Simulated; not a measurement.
# F5RhZn, PBE: a self-consistent calculation at fixed positions

Program: an electronic-structure code (development build), plane waves with its own PAW datasets. The cell is a crystal's, with a point defect. It was generated, and needn't be a real material.

## Input

Lengths are in Å, energies in eV and positions fractional. Keys for the starting density, mixing and convergence are left out.

```yaml
crystal:
  lattice:
    - [2.495479, 4.248552, -0.016585]
    - [-2.470969, 4.234401, -0.013339]
    - [-0.011163, -2.843578, 4.588875]
  atoms:
    - { symbol: F, position: [0.218143, 0.602149, 0.755274] }
    - { symbol: F, position: [0.940588, 0.251204, 0.785035] }
    - { symbol: F, position: [0.631086, 0.883558, 0.766244] }
    - { symbol: F, position: [0.104337, 0.749451, 0.236703] }
    - { symbol: F, position: [0.379746, 0.090936, 0.200431] }
    - { symbol: Rh, position: [0.037095, 0.989671, 0.00951] }
    - { symbol: Zn, position: [0.502588, 0.481627, 0.481294] }
kpoints:
  mp_grid: { grid: [5, 5, 4], shift: [0.0, 0.5, 0.5] }
magnetization:
  spin_polarized: false
scf:
  occupations: { method: gaussian, width: 0.0432 }
  lower_state_search: "off"
hamiltonian:
  pseudopotentials: { kind: paw }
  xc: pbe
basis:
  ecutwfc: 420
```

## Result

- Free energy: -13759.7367 eV per cell, -1965.6767 eV per atom (its zero depends on the PAW datasets)
- Energy extrapolated to zero smearing: -13759.7367 eV per cell
- Valence electrons: 64
- k-points at the start of the run: 50
- Spin: not polarised

Electrons near each atom are the smooth valence density's integral over a sphere (radii in Å: F 0.96, Rh 1.40, Zn 1.40). The spheres may overlap, only waves up to 11 Å⁻¹ are summed, and the values aren't ionic charges.

| Atom | Electrons |
|---|---|
| F 1 | 6.72 |
| F 2 | 6.72 |
| F 3 | 6.71 |
| F 4 | 6.75 |
| F 5 | 6.89 |
| Rh 6 | 17.49 |
| Zn 7 | 11.20 |

Long-wave Fourier components of the smooth valence density, as its integral over the cell times exp(-iG·r), in electrons:

| h k l | d, Å | Re | Im |
|---|---|---|---|
| 0 0 1 | 4.579 | 8.37 | 4.71 |
| 1 0 0 | 4.095 | 6.08 | -10.1 |
| 0 1 0 | 4.079 | 8.21 | 4.31 |
| 1 1 -1 | 4.061 | -1.83 | -2.82 |
| 1 0 -1 | 3.650 | 29.0 | -6.08 |
| 0 1 -1 | 3.634 | 21.4 | 5.32 |
| 1 1 0 | 3.598 | 17.2 | 2.95 |
| 1 1 -2 | 2.678 | 17.7 | -7.88 |
| 1 0 1 | 2.676 | 9.74 | -0.92 |
| 0 1 1 | 2.674 | 19.8 | -3.72 |
| 1 -1 0 | 2.483 | 6.39 | 0.44 |
| 2 1 -1 | 2.463 | 4.86 | -6.54 |
| 1 2 -1 | 2.451 | 1.75 | 4.86 |
| 1 0 -2 | 2.320 | 2.02 | 3.39 |

This state isn't known to be the ground state.
